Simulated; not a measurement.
# O2B2Cl2, r2SCAN: a self-consistent calculation at fixed positions

Program: an electronic-structure code (development build), plane waves with its own PAW datasets. The cell is a known structure type with other elements put in, at an estimated volume. It was generated, and needn't be a real material.

## Input

Lengths are in Å, energies in eV and positions fractional. Keys for the starting density, mixing and convergence are left out.

```yaml
crystal:
  lattice:
    - [3.357052, 0.0, 0.0]
    - [0.0, 3.357052, 0.0]
    - [0.0, 0.0, 5.669037]
  atoms:
    - { symbol: O, position: [0.0, 0.0, 0.0] }
    - { symbol: O, position: [0.5, 0.5, 0.0] }
    - { symbol: B, position: [0.0, 0.5, 0.17] }
    - { symbol: B, position: [0.5, 0.0, 0.83] }
    - { symbol: Cl, position: [0.0, 0.5, 0.63] }
    - { symbol: Cl, position: [0.5, 0.0, 0.37] }
kpoints:
  mp_grid: { grid: [5, 5, 3], shift: [0.0, 0.0, 0.0] }
magnetization:
  spin_polarized: false
scf:
  occupations: { method: tetrahedron }
  lower_state_search: "off"
hamiltonian:
  pseudopotentials: { kind: paw }
  xc: r2scan
basis:
  ecutwfc: 500
```

## Result

- Free energy: -3607.8302 eV per cell, -601.3050 eV per atom (its zero depends on the PAW datasets)
- Valence electrons: 32
- k-points at the start of the run: 12
- Spin: not polarised

Electrons near each atom are the smooth valence density's integral over a sphere (radii in Å: O 0.95, B 1.15, Cl 1.28). The spheres may overlap, only waves up to 11 Å⁻¹ are summed, and the values aren't ionic charges.

| Atom | Electrons |
|---|---|
| O 1 | 5.59 |
| O 2 | 5.59 |
| B 3 | 2.09 |
| B 4 | 2.09 |
| Cl 5 | 6.22 |
| Cl 6 | 6.22 |

Long-wave Fourier components of the smooth valence density, as its integral over the cell times exp(-iG·r), in electrons:

| h k l | d, Å | Re | Im |
|---|---|---|---|
| 0 0 1 | 5.669 | 5.24 | 0.00 |
| 0 1 1 | 2.889 | 0.00 | -3.15 |
| 0 1 -1 | 2.889 | 0.00 | 3.15 |
| 1 0 1 | 2.889 | 0.00 | 3.15 |
| 1 0 -1 | 2.889 | 0.00 | -3.15 |
| 0 0 2 | 2.834 | 7.11 | 0.00 |
| 1 1 0 | 2.374 | 1.68 | 0.00 |
| 1 -1 0 | 2.374 | 1.68 | 0.00 |
| 1 1 1 | 2.190 | 8.84 | 0.00 |
| 1 1 -1 | 2.190 | 8.84 | 0.00 |
| 1 -1 1 | 2.190 | 8.84 | 0.00 |
| 1 -1 -1 | 2.190 | 8.84 | 0.00 |
| 0 1 2 | 2.166 | 0.00 | 4.43 |
| 0 1 -2 | 2.166 | 0.00 | -4.43 |

This state isn't known to be the ground state.
